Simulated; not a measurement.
# Li2S2Rb2, r2SCAN: a self-consistent calculation at fixed positions

Program: an electronic-structure code (development build), plane waves with its own PAW datasets. The cell is disordered. It was generated, and needn't be a real material.

## Input

Lengths are in Å, energies in eV and positions fractional. Keys for the starting density, mixing and convergence are left out.

```yaml
crystal:
  lattice:
    - [5.204619, -0.292298, -0.284424]
    - [-1.084653, 5.269061, 0.6704]
    - [0.351484, -0.074569, 5.884972]
  atoms:
    - { symbol: Li, position: [0.63719, 0.626503, 0.663966] }
    - { symbol: Li, position: [0.72387, 0.14301, 0.573714] }
    - { symbol: S, position: [0.801802, 0.332834, 0.942373] }
    - { symbol: S, position: [0.002659, 0.754796, 0.364919] }
    - { symbol: Rb, position: [0.197271, 0.861231, 0.865239] }
    - { symbol: Rb, position: [0.274947, 0.332016, 0.29603] }
kpoints:
  mp_grid: { grid: [4, 4, 3], shift: [0.5, 0.5, 0.0] }
magnetization:
  spin_polarized: false
scf:
  occupations: { method: fermi_dirac }
  lower_state_search: "off"
hamiltonian:
  pseudopotentials: { kind: paw }
  xc: r2scan
basis:
  ecutwfc: 500
```

## Result

- Free energy: -8782.4927 eV per cell, -1463.7488 eV per atom (its zero depends on the PAW datasets)
- Energy extrapolated to zero smearing: -8782.4926 eV per cell
- Valence electrons: 36
- k-points at the start of the run: 24
- Spin: not polarised

Electrons near each atom are the smooth valence density's integral over a sphere (radii in Å: Li 1.40, S 1.32, Rb 1.40). The spheres may overlap, only waves up to 11 Å⁻¹ are summed, and the values aren't ionic charges.

| Atom | Electrons |
|---|---|
| Li 1 | 2.59 |
| Li 2 | 2.44 |
| S 3 | 5.25 |
| S 4 | 5.27 |
| Rb 5 | 7.52 |
| Rb 6 | 7.51 |

Long-wave Fourier components of the smooth valence density, as the integral over the cell of the density times exp(-iG·r), in electrons:

| h k l | d, Å | Re | Im |
|---|---|---|---|
| 0 0 1 | 5.864 | 0.72 | -0.40 |
| 0 1 0 | 5.205 | -1.43 | -0.19 |
| 1 0 0 | 5.037 | 5.71 | -4.06 |
| 1 -1 0 | 4.215 | -1.38 | -7.25 |
| 0 1 1 | 4.112 | -3.22 | 2.72 |
| 1 0 1 | 3.885 | -4.11 | -2.44 |
| 1 0 -1 | 3.760 | 5.63 | 0.46 |
| 0 1 -1 | 3.705 | 4.76 | -4.49 |
| 1 -1 -1 | 3.519 | -8.07 | 4.44 |
| 1 -1 1 | 3.334 | -3.08 | -8.81 |
| 1 1 0 | 3.222 | 3.94 | 1.48 |
| 0 0 2 | 2.932 | -2.16 | 7.52 |
| 1 1 1 | 2.932 | 10.9 | 1.43 |
| 1 1 -1 | 2.727 | -2.94 | -10.8 |

This state isn't known to be the ground state.
